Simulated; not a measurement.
# Cd4Au4Pr4, a composed functional: a self-consistent calculation at fixed positions

Program: an electronic-structure code (development build), plane waves with its own PAW datasets. The cell is a known structure type with other elements put in, then strained and with its atoms displaced. It was generated, and needn't be a real material.

## Input

Lengths are in Å, energies in eV and positions fractional. Keys for the starting density, mixing and convergence are left out.

```yaml
crystal:
  lattice:
    - [7.443705, 0.003585, 0.006761]
    - [0.002139, 4.448596, 0.001931]
    - [0.007865, 0.003765, 8.65213]
  atoms:
    - { symbol: Cd, position: [0.128115, 0.200854, 0.071427] }
    - { symbol: Cd, position: [0.384235, 0.690119, 0.583824] }
    - { symbol: Cd, position: [0.632841, 0.185719, 0.405358] }
    - { symbol: Cd, position: [0.853923, 0.825972, 0.963718] }
    - { symbol: Au, position: [0.244276, 0.223394, 0.357399] }
    - { symbol: Au, position: [0.262605, 0.7719, 0.88752] }
    - { symbol: Au, position: [0.813246, 0.296458, 0.111946] }
    - { symbol: Au, position: [0.742119, 0.735083, 0.62103] }
    - { symbol: Pr, position: [0.055311, 0.233515, 0.698867] }
    - { symbol: Pr, position: [0.487725, 0.699592, 0.20756] }
    - { symbol: Pr, position: [0.476685, 0.272493, 0.785193] }
    - { symbol: Pr, position: [0.964162, 0.863309, 0.319437] }
kpoints:
  mp_grid: { grid: [3, 4, 2], shift: [0.5, 0.0, 0.0] }
magnetization:
  spin_polarized: false
scf:
  occupations: { method: gaussian, width: 0.0157 }
  lower_state_search: standard
hamiltonian:
  pseudopotentials: { kind: paw }
  xc: { exchange: r2scan, correlation: pbe }
basis:
  ecutwfc: 500
```

## Result

- Free energy: -113505.3136 eV per cell, -9458.7761 eV per atom (its zero depends on the PAW datasets)
- Energy extrapolated to zero smearing: -113505.3122 eV per cell
- Valence electrons: 208
- k-points at the start of the run: 14
- Spin: not polarised

Electrons near each atom are the smooth valence density's integral over a sphere (radii in Å: Cd 1.40, Au 1.40, Pr 1.40). The spheres may overlap, only waves up to 11 Å⁻¹ are summed, and the values aren't ionic charges.

| Atom | Electrons |
|---|---|
| Cd 1 | 19.15 |
| Cd 2 | 18.99 |
| Cd 3 | 18.91 |
| Cd 4 | 18.96 |
| Au 5 | 18.03 |
| Au 6 | 18.04 |
| Au 7 | 18.19 |
| Au 8 | 17.89 |
| Pr 9 | 10.39 |
| Pr 10 | 10.40 |
| Pr 11 | 10.53 |
| Pr 12 | 10.55 |

Long-wave Fourier components of the smooth valence density, as its integral over the cell times exp(-iG·r), in electrons:

| h k l | d, Å | Re | Im |
|---|---|---|---|
| 0 0 1 | 8.652 | 3.60 | -5.99 |
| 1 0 0 | 7.444 | 2.18 | -2.31 |
| 1 0 1 | 5.648 | 41.7 | -10.3 |
| 1 0 -1 | 5.638 | 28.2 | 7.40 |
| 0 1 0 | 4.449 | 14.4 | -2.56 |
| 0 0 2 | 4.326 | 14.4 | -4.23 |
| 0 1 1 | 3.958 | -31.3 | -9.78 |
| 0 1 -1 | 3.955 | 42.9 | 6.78 |
| 1 1 0 | 3.820 | 7.59 | -9.35 |
| 1 -1 0 | 3.817 | 22.3 | 14.2 |
| 1 0 2 | 3.743 | 26.5 | 2.20 |
| 1 0 -2 | 3.737 | -8.90 | 16.4 |
| 2 0 0 | 3.722 | -29.1 | 10.9 |
| 1 1 1 | 3.497 | 2.82 | -9.59 |

This state isn't known to be the ground state.
